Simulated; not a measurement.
# NAl, r2SCAN: a self-consistent calculation at fixed positions

Program: an electronic-structure code (development build), plane waves with its own PAW datasets. The cell matches entry 1523095 of the Crystallography Open Database, at 1.015 times its volume per atom.

## Input

Lengths are in Å, energies in eV and positions fractional. Keys for the starting density, mixing and convergence are left out.

```yaml
crystal:
  lattice:
    - [0.0, 1.9878761, 1.9878761]
    - [1.9878761, 0.0, 1.9878761]
    - [1.9878761, 1.9878761, 0.0]
  atoms:
    - { symbol: "N", position: [0.5, 0.5, 0.5] }
    - { symbol: Al, position: [0.0, 0.0, 0.0] }
kpoints:
  mp_grid: { grid: [8, 8, 8], shift: [0.0, 0.0, 0.0] }
magnetization:
  spin_polarized: false
scf:
  occupations: { method: fermi_dirac }
  lower_state_search: "off"
hamiltonian:
  pseudopotentials: { kind: paw }
  xc: r2scan
basis:
  ecutwfc: 500
```

## Result

- Free energy: -928.1171 eV per cell, -464.0585 eV per atom (its zero depends on the PAW datasets)
- Energy extrapolated to zero smearing: -928.1171 eV per cell
- Valence electrons: 8
- k-points at the start of the run: 29
- Spin: not polarised

Electrons near each atom are the smooth valence density's integral over a sphere (radii in Å: N 1.02, Al 1.40). The spheres may overlap, only waves up to 11 Å⁻¹ are summed, and the values aren't ionic charges.

| Atom | Electrons |
|---|---|
| N 1 | 5.33 |
| Al 2 | 3.66 |

Long-wave Fourier components of the smooth valence density, as its integral over the cell times exp(-iG·r), in electrons:

| h k l | d, Å | Re | Im |
|---|---|---|---|
| 0 1 0 | 2.295 | -2.68 | 0.00 |
| 1 0 0 | 2.295 | -2.68 | 0.00 |
| 0 0 1 | 2.295 | -2.68 | 0.00 |
| 1 1 1 | 2.295 | -2.68 | 0.00 |
| 1 1 0 | 1.988 | 2.05 | 0.00 |
| 0 1 1 | 1.988 | 2.05 | 0.00 |
| 1 0 1 | 1.988 | 2.05 | 0.00 |
| 1 -1 0 | 1.406 | 0.70 | 0.00 |
| 0 1 -1 | 1.406 | 0.70 | 0.00 |
| 1 0 -1 | 1.406 | 0.70 | 0.00 |
| 1 2 1 | 1.406 | 0.70 | 0.00 |
| 2 1 1 | 1.406 | 0.70 | 0.00 |
| 1 1 2 | 1.406 | 0.70 | 0.00 |
| 1 2 0 | 1.199 | -0.45 | 0.00 |

This state isn't known to be the ground state.
